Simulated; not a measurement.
# Li4Y4O8, PBE: a self-consistent calculation at fixed positions

Program: an electronic-structure code (development build), plane waves with its own PAW datasets. The cell matches entry 1008941 of the Crystallography Open Database, at 1.042 times its volume per atom.

## Input

Lengths are in Å, energies in eV and positions fractional. Keys for the starting density, mixing and convergence are left out.

```yaml
crystal:
  lattice:
    - [6.203919, 0.0, 0.0]
    - [0.0, 6.26981, 0.0]
    - [-3.032713, 0.0, 5.51648]
  atoms:
    - { symbol: Li, position: [0.25, 0.625, 0.0] }
    - { symbol: Li, position: [0.75, 0.125, 0.5] }
    - { symbol: Li, position: [0.75, 0.375, 0.0] }
    - { symbol: Li, position: [0.25, 0.875, 0.5] }
    - { symbol: "Y", position: [0.25, 0.125, 0.0] }
    - { symbol: "Y", position: [0.75, 0.625, 0.5] }
    - { symbol: "Y", position: [0.75, 0.875, 0.0] }
    - { symbol: "Y", position: [0.25, 0.375, 0.5] }
    - { symbol: O, position: [0.0, 0.15, 0.2] }
    - { symbol: O, position: [0.0, 0.65, 0.3] }
    - { symbol: O, position: [0.0, 0.85, 0.8] }
    - { symbol: O, position: [0.0, 0.35, 0.7] }
    - { symbol: O, position: [0.45, 0.1, 0.75] }
    - { symbol: O, position: [0.55, 0.6, 0.75] }
    - { symbol: O, position: [0.55, 0.9, 0.25] }
    - { symbol: O, position: [0.45, 0.4, 0.25] }
kpoints:
  mp_grid: { grid: [4, 3, 3], shift: [0.5, 0.0, 0.5] }
magnetization:
  spin_polarized: false
scf:
  occupations: { method: fermi_dirac }
  lower_state_search: "off"
hamiltonian:
  pseudopotentials: { kind: paw }
  xc: pbe
basis:
  ecutwfc: 420
```

## Result

- Free energy: -20779.4645 eV per cell, -1298.7165 eV per atom (its zero depends on the PAW datasets)
- Energy extrapolated to zero smearing: -20779.4645 eV per cell
- Valence electrons: 104
- k-points at the start of the run: 12
- Spin: not polarised

Electrons near each atom are the smooth valence density's integral over a sphere (radii in Å: Li 1.40, Y 1.40, O 0.95). The spheres may overlap, only waves up to 11 Å⁻¹ are summed, and the values aren't ionic charges.

| Atom | Electrons |
|---|---|
| Li 1 | 2.94 |
| Li 2 | 2.94 |
| Li 3 | 2.94 |
| Li 4 | 2.94 |
| Y 5 | 9.03 |
| Y 6 | 9.03 |
| Y 7 | 9.03 |
| Y 8 | 9.03 |
| O 9 | 5.68 |
| O 10 | 5.68 |
| O 11 | 5.68 |
| O 12 | 5.68 |
| O 13 | 5.68 |
| O 14 | 5.68 |
| O 15 | 5.68 |
| O 16 | 5.68 |

Long-wave Fourier components of the smooth valence density, as its integral over the cell times exp(-iG·r), in electrons:

| h k l | d, Å | Re | Im |
|---|---|---|---|
| 1 0 0 | 5.436 | 1.18 | 0.00 |
| 0 1 1 | 4.142 | 17.8 | 0.00 |
| 0 1 -1 | 4.142 | 17.8 | 0.00 |
| 1 1 0 | 4.107 | -17.7 | 0.00 |
| 1 -1 0 | 4.107 | 17.7 | 0.00 |
| 1 1 -1 | 4.082 | -1.51 | 0.00 |
| 1 -1 -1 | 4.082 | -1.51 | 0.00 |
| 1 0 -2 | 3.146 | 2.79 | 0.00 |
| 1 1 1 | 2.837 | 7.69 | 0.00 |
| 1 -1 1 | 2.837 | 7.69 | 0.00 |
| 1 1 -2 | 2.812 | 2.76 | 0.00 |
| 1 -1 -2 | 2.812 | -2.76 | 0.00 |
| 2 1 -1 | 2.780 | 2.81 | 0.00 |
| 2 -1 -1 | 2.780 | 2.81 | 0.00 |

This state isn't known to be the ground state.
